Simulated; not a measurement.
# Ni2Hg2, HSE06: a self-consistent calculation at fixed positions

Program: an electronic-structure code (development build), plane waves with its own PAW datasets. The cell is strained, with displaced atoms. It was generated, and needn't be a real material.

## Input

Lengths are in Å, energies in eV and positions fractional. Keys for the starting density, mixing and convergence are left out.

```yaml
crystal:
  lattice:
    - [4.227419, 0.002137, 0.007618]
    - [0.002137, 4.228629, -0.000423]
    - [0.005668, -0.000315, 3.130043]
  atoms:
    - { symbol: Ni, position: [0.986299, 0.538732, 0.428152] }
    - { symbol: Ni, position: [0.466867, 0.008058, 0.469055] }
    - { symbol: Hg, position: [0.025635, 0.004031, 0.963111] }
    - { symbol: Hg, position: [0.538589, 0.469295, 0.009444] }
kpoints:
  mp_grid: { grid: [3, 3, 4], shift: [0, 0, 0] }
magnetization:
  spin_polarized: false
scf:
  occupations: { method: cold, width: 0.1484 }
hamiltonian:
  pseudopotentials: { kind: paw }
  xc: hse06
basis:
  ecutwfc: 420
```

## Result

The hybrid ran on the mesh above. Its free energy and density were then corrected to a 4×4×6 mesh, by adding the change that a PBE run showed between the two meshes.

- Free energy: -39307.1483 eV per cell, -9826.7871 eV per atom (its zero depends on the PAW datasets)
- Valence electrons: 76
- k-points at the start of the run: 19
- Spin: not polarised

Electrons near each atom are the smooth valence density's integral over a sphere (radii in Å: Ni 1.38, Hg 1.40). The spheres may overlap, only waves up to 11 Å⁻¹ are summed, and the values aren't ionic charges.

| Atom | Electrons |
|---|---|
| Ni 1 | 17.97 |
| Ni 2 | 17.95 |
| Hg 3 | 18.95 |
| Hg 4 | 18.94 |

Long-wave Fourier components of the smooth valence density, as its integral over the cell times exp(-iG·r), in electrons:

| h k l | d, Å | Re | Im |
|---|---|---|---|
| 0 1 0 | 4.229 | 0.72 | -0.41 |
| 1 0 0 | 4.227 | 0.54 | -0.64 |
| 0 0 1 | 3.130 | -0.83 | -6.63 |
| 1 1 0 | 2.991 | -2.37 | -2.94 |
| 1 -1 0 | 2.988 | -2.56 | -14.9 |
| 1 0 1 | 2.520 | 1.22 | 2.38 |
| 0 1 -1 | 2.516 | -2.54 | -10.3 |
| 0 1 1 | 2.516 | -0.28 | 1.56 |
| 1 0 -1 | 2.511 | 0.19 | 2.51 |
| 1 1 1 | 2.165 | 38.6 | 6.60 |
| 1 -1 1 | 2.164 | 34.4 | 9.55 |
| 1 1 -1 | 2.160 | 37.1 | -10.3 |
| 1 -1 -1 | 2.159 | 38.5 | -6.95 |
| 0 2 0 | 2.114 | 37.0 | -3.56 |

This state isn't known to be the ground state.
